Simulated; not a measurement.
# Cs2Ni2O6, PBE +U: a self-consistent calculation at fixed positions

Program: an electronic-structure code (development build), plane waves with its own PAW datasets. The cell is a known structure type with other elements put in, at an estimated volume. It was generated, and needn't be a real material.

## Input

Lengths are in Å, energies in eV and positions fractional. Keys for the starting density, mixing and convergence are left out.

```yaml
crystal:
  lattice:
    - [4.08772868, 0.0, 0.0]
    - [0.0, 4.08772868, 0.0]
    - [0.0, 0.0, 10.08871401]
  atoms:
    - { symbol: Cs, position: [0.0, 0.0, 0.0] }
    - { symbol: Cs, position: [0.0, 0.0, 0.5] }
    - { symbol: Ni, position: [0.5, 0.5, 0.2837], spin: 2.0 }
    - { symbol: Ni, position: [0.5, 0.5, 0.7837], spin: 2.0 }
    - { symbol: O, position: [0.5, 0.5, 0.1051] }
    - { symbol: O, position: [0.5, 0.5, 0.6051] }
    - { symbol: O, position: [0.5, 0.0, 0.34575] }
    - { symbol: O, position: [0.5, 0.0, 0.84575] }
    - { symbol: O, position: [0.0, 0.5, 0.34575] }
    - { symbol: O, position: [0.0, 0.5, 0.84575] }
kpoints:
  mp_grid: { grid: [5, 5, 2], shift: [0.0, 0.0, 0.5] }
magnetization:
  spin_polarized: true
scf:
  occupations: { method: cold, width: 0.014 }
hamiltonian:
  pseudopotentials: { kind: paw }
  xc: pbe
  hubbard:
    projectors: all-electron-ortho-atomic
    sites:
      - { species: Ni, l: d, u_eff: 1.07 }
      - { species: O, l: p, u_eff: 0.0 }
    v: [{ species: [Ni, O], l: [d, p], v: 0.69, r_cut: 2.162 }]
basis:
  ecutwfc: 420
```

## Result

- Free energy: -26412.6672 eV per cell, -2641.2667 eV per atom (its zero depends on the PAW datasets)
- Energy extrapolated to zero smearing: -26412.6669 eV per cell
- Valence electrons: 90
- k-points at the start of the run: 6
- Spin: collinear
- Total spin moment of the cell: about 10.0 μB

Electrons near each atom are the smooth valence density's integral over a sphere (radii in Å: Cs 1.40, Ni 1.38, O 0.95). The spheres may overlap, only waves up to 11 Å⁻¹ are summed, and the values aren't ionic charges. The spin moments are the program's own, from other spheres that don't overlap.

| Atom | Electrons | Spin moment, μB |
|---|---|---|
| Cs 1 | 6.76 | 0.14 |
| Cs 2 | 6.76 | 0.14 |
| Ni 3 | 17.56 | 1.79 |
| Ni 4 | 17.56 | 1.79 |
| O 5 | 5.41 | 0.90 |
| O 6 | 5.41 | 0.90 |
| O 7 | 5.43 | 0.86 |
| O 8 | 5.43 | 0.86 |
| O 9 | 5.43 | 0.86 |
| O 10 | 5.43 | 0.86 |

Long-wave Fourier components of the smooth valence density, as its integral over the cell times exp(-iG·r), in electrons:

| h k l | d, Å | Re | Im |
|---|---|---|---|
| 0 0 2 | 5.044 | -22.3 | 22.8 |
| 0 1 0 | 4.088 | -30.5 | 0.00 |
| 1 0 0 | 4.088 | -30.5 | 0.00 |
| 0 1 2 | 3.176 | 29.5 | -2.43 |
| 0 1 -2 | 3.176 | 29.5 | 2.43 |
| 1 0 2 | 3.176 | 29.5 | -2.43 |
| 1 0 -2 | 3.176 | 29.5 | 2.43 |
| 1 1 0 | 2.890 | 23.0 | 0.00 |
| 1 -1 0 | 2.890 | 23.0 | 0.00 |
| 0 0 4 | 2.522 | 2.06 | -32.3 |
| 1 1 2 | 2.508 | -11.1 | -11.8 |
| 1 1 -2 | 2.508 | -11.1 | 11.8 |
| 1 -1 2 | 2.508 | -11.1 | -11.8 |
| 1 -1 -2 | 2.508 | -11.1 | 11.8 |

This state isn't known to be the ground state.
